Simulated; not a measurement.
# RhSiF6, r2SCAN +U: a self-consistent calculation at fixed positions

Program: an electronic-structure code (development build), plane waves with its own PAW datasets. The cell is a known structure type with other elements put in, then strained and with its atoms displaced. It was generated, and needn't be a real material.

## Input

Lengths are in Å, energies in eV and positions fractional. Keys for the starting density, mixing and convergence are left out.

```yaml
crystal:
  lattice:
    - [2.393055, 4.125447, -0.061443]
    - [-2.46253, 4.165559, -0.059729]
    - [-2.440898, 1.339591, 4.256272]
  atoms:
    - { symbol: Rh, position: [0.546643, 0.967113, 0.505563] }
    - { symbol: Si, position: [0.000511, 0.99891, 0.012263] }
    - { symbol: F, position: [0.394779, 0.581911, 0.231889] }
    - { symbol: F, position: [0.99388, 0.167448, 0.314481] }
    - { symbol: F, position: [0.747307, 0.822959, 0.221033] }
    - { symbol: F, position: [0.569649, 0.447698, 0.752361] }
    - { symbol: F, position: [0.99487, 0.824421, 0.746413] }
    - { symbol: F, position: [0.225132, 0.172628, 0.810138] }
kpoints:
  mp_grid: { grid: [5, 5, 4], shift: [0.5, 0.0, 0.5] }
magnetization:
  spin_polarized: true
  magnetic_field: -9.73
scf:
  occupations: { method: fermi_dirac }
hamiltonian:
  pseudopotentials: { kind: paw }
  xc: r2scan
  hubbard:
    projectors: all-electron-ortho-atomic
    sites: [{ species: Rh, l: d, u_eff: 3.11 }]
basis:
  ecutwfc: 500
```

## Result

- Free energy: -11912.0851 eV per cell, -1489.0106 eV per atom (its zero depends on the PAW datasets)
- Energy extrapolated to zero smearing: -11912.0851 eV per cell
- Valence electrons: 63
- k-points at the start of the run: 50
- Spin: collinear
- Total spin moment of the cell: about -3.0 μB

Electrons near each atom are the smooth valence density's integral over a sphere (radii in Å: Rh 1.40, Si 1.40, F 0.96). The spheres may overlap, only waves up to 11 Å⁻¹ are summed, and the values aren't ionic charges. The spin moments are the program's own, from other spheres that don't overlap.

| Atom | Electrons | Spin moment, μB |
|---|---|---|
| Rh 1 | 15.77 | -2.03 |
| Si 2 | 5.00 | 0.00 |
| F 3 | 6.80 | -0.03 |
| F 4 | 6.71 | -0.04 |
| F 5 | 6.79 | -0.08 |
| F 6 | 6.74 | -0.05 |
| F 7 | 6.78 | -0.07 |
| F 8 | 6.78 | -0.02 |

Eigenvalues of the Hubbard occupation matrices (spin up; spin down):

- Rh 1 4d: 0.06 0.12 0.16 1.00 1.00; 0.99 0.99 0.99 1.00 1.00

Long-wave Fourier components of the smooth valence density, as its integral over the cell times exp(-iG·r), in electrons:

| h k l | d, Å | Re | Im |
|---|---|---|---|
| 0 0 1 | 4.274 | -9.68 | 0.54 |
| 0 1 1 | 3.992 | -6.30 | -1.50 |
| 1 1 0 | 3.977 | -3.47 | 0.58 |
| 1 0 0 | 3.938 | -7.79 | 2.92 |
| 0 1 0 | 3.548 | 12.9 | 3.62 |
| 1 0 -1 | 3.514 | 4.70 | -5.19 |
| 1 1 1 | 3.435 | 6.75 | 0.11 |
| 1 1 -1 | 2.572 | 9.17 | 0.02 |
| 0 1 2 | 2.536 | 19.1 | 1.36 |
| 1 0 1 | 2.520 | 10.9 | -3.70 |
| 1 -1 -1 | 2.428 | -9.56 | -7.13 |
| 1 2 1 | 2.418 | -2.63 | 1.25 |
| 2 1 0 | 2.384 | 0.02 | -4.72 |
| 0 1 -1 | 2.205 | -11.4 | -0.54 |

This state isn't known to be the ground state.
